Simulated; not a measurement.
# LiIrF6, PBE +U with spin-orbit coupling: a self-consistent calculation at fixed positions

Program: an electronic-structure code (development build), plane waves with its own PAW datasets. The cell is a known structure type with other elements put in, then strained and with its atoms displaced. It was generated, and needn't be a real material.

## Input

Lengths are in Å, energies in eV and positions fractional. Keys for the starting density, mixing and convergence are left out.

```yaml
crystal:
  lattice:
    - [2.412205, 4.51742, -0.128059]
    - [-2.603577, 4.627909, 0.027123]
    - [-0.075917, -3.100908, 4.615155]
  atoms:
    - { symbol: Li, position: [0.503338, 0.491082, 0.548263] }
    - { symbol: Ir, position: [0.996021, 0.034019, 0.028722], spin: 1, spin_axis: [-0.01365, -0.55765, 0.82996] }
    - { symbol: F, position: [0.193569, 0.883065, 0.743823] }
    - { symbol: F, position: [0.637529, 0.232232, 0.754749] }
    - { symbol: F, position: [0.90589, 0.640803, 0.765711] }
    - { symbol: F, position: [0.811065, 0.120208, 0.228397] }
    - { symbol: F, position: [0.353326, 0.734221, 0.24324] }
    - { symbol: F, position: [0.090808, 0.389547, 0.230326] }
kpoints:
  mp_grid: { grid: [5, 4, 4], shift: [0.0, 0.5, 0.5] }
magnetization:
  noncollinear: true
  spin_orbit: true
scf:
  occupations: { method: fermi_dirac, width: 0.072 }
hamiltonian:
  pseudopotentials: { kind: paw_fr }
  xc: pbe
  hubbard:
    projectors: all-electron-ortho-atomic
    sites: [{ species: Ir, l: d, u_eff: 3.88 }]
basis:
  ecutwfc: 420
```

## Result

- Free energy: -17015.1794 eV per cell, -2126.8974 eV per atom (its zero depends on the PAW datasets)
- Energy extrapolated to zero smearing: -17015.1794 eV per cell
- Valence electrons: 62
- k-points at the start of the run: 80
- Spin: spinor wavefunctions
- Total spin moment of the cell: about (1.3, -1.0, 0.1) μB

Electrons near each atom are the smooth valence density's integral over a sphere (radii in Å: Li 1.40, Ir 1.40, F 0.96). The spheres may overlap, only waves up to 11 Å⁻¹ are summed, and the values aren't ionic charges. The spin moments are the program's own, under a smooth weight round each atom that overlaps its neighbours', so an atom can show some of a neighbour's spin and they needn't add up to the total.

| Atom | Electrons | Spin moment (x, y, z), μB |
|---|---|---|
| Li 1 | 3.23 | 0.01, -0.01, 0.00 |
| Ir 2 | 17.81 | 0.76, -0.57, 0.08 |
| F 3 | 6.72 | 0.15, -0.11, 0.01 |
| F 4 | 6.80 | 0.10, -0.09, 0.01 |
| F 5 | 6.67 | 0.06, -0.04, 0.01 |
| F 6 | 7.08 | 0.33, -0.24, 0.03 |
| F 7 | 6.72 | 0.09, -0.07, 0.01 |
| F 8 | 6.74 | 0.12, -0.08, 0.01 |

Eigenvalues of the Hubbard occupation matrices (spin and orbital together):

- Ir 2 5d: 0.35 0.36 0.41 0.42 0.43 0.44 0.99 0.99 0.99 0.99

Long-wave Fourier components of the smooth valence density, as the integral over the cell of the density times exp(-iG·r), in electrons:

| h k l | d, Å | Re | Im |
|---|---|---|---|
| 0 0 1 | 4.574 | 12.9 | -1.36 |
| 1 1 -1 | 4.367 | 15.0 | 0.62 |
| 0 1 0 | 4.309 | 10.3 | -1.78 |
| 1 0 0 | 4.038 | 16.8 | 0.02 |
| 1 0 -1 | 3.762 | 19.0 | 4.11 |
| 1 1 0 | 3.760 | 21.3 | -0.16 |
| 0 1 -1 | 3.675 | 17.0 | -2.54 |
| 0 1 1 | 2.781 | 5.45 | -2.57 |
| 1 1 -2 | 2.776 | 3.48 | 2.54 |
| 1 2 -1 | 2.654 | -1.92 | -1.89 |
| 1 0 1 | 2.603 | 6.67 | -1.55 |
| 2 1 -1 | 2.552 | -2.90 | 2.62 |
| 1 -1 0 | 2.503 | -3.67 | 2.14 |
| 1 0 -2 | 2.386 | 1.37 | 2.96 |

This state isn't known to be the ground state.
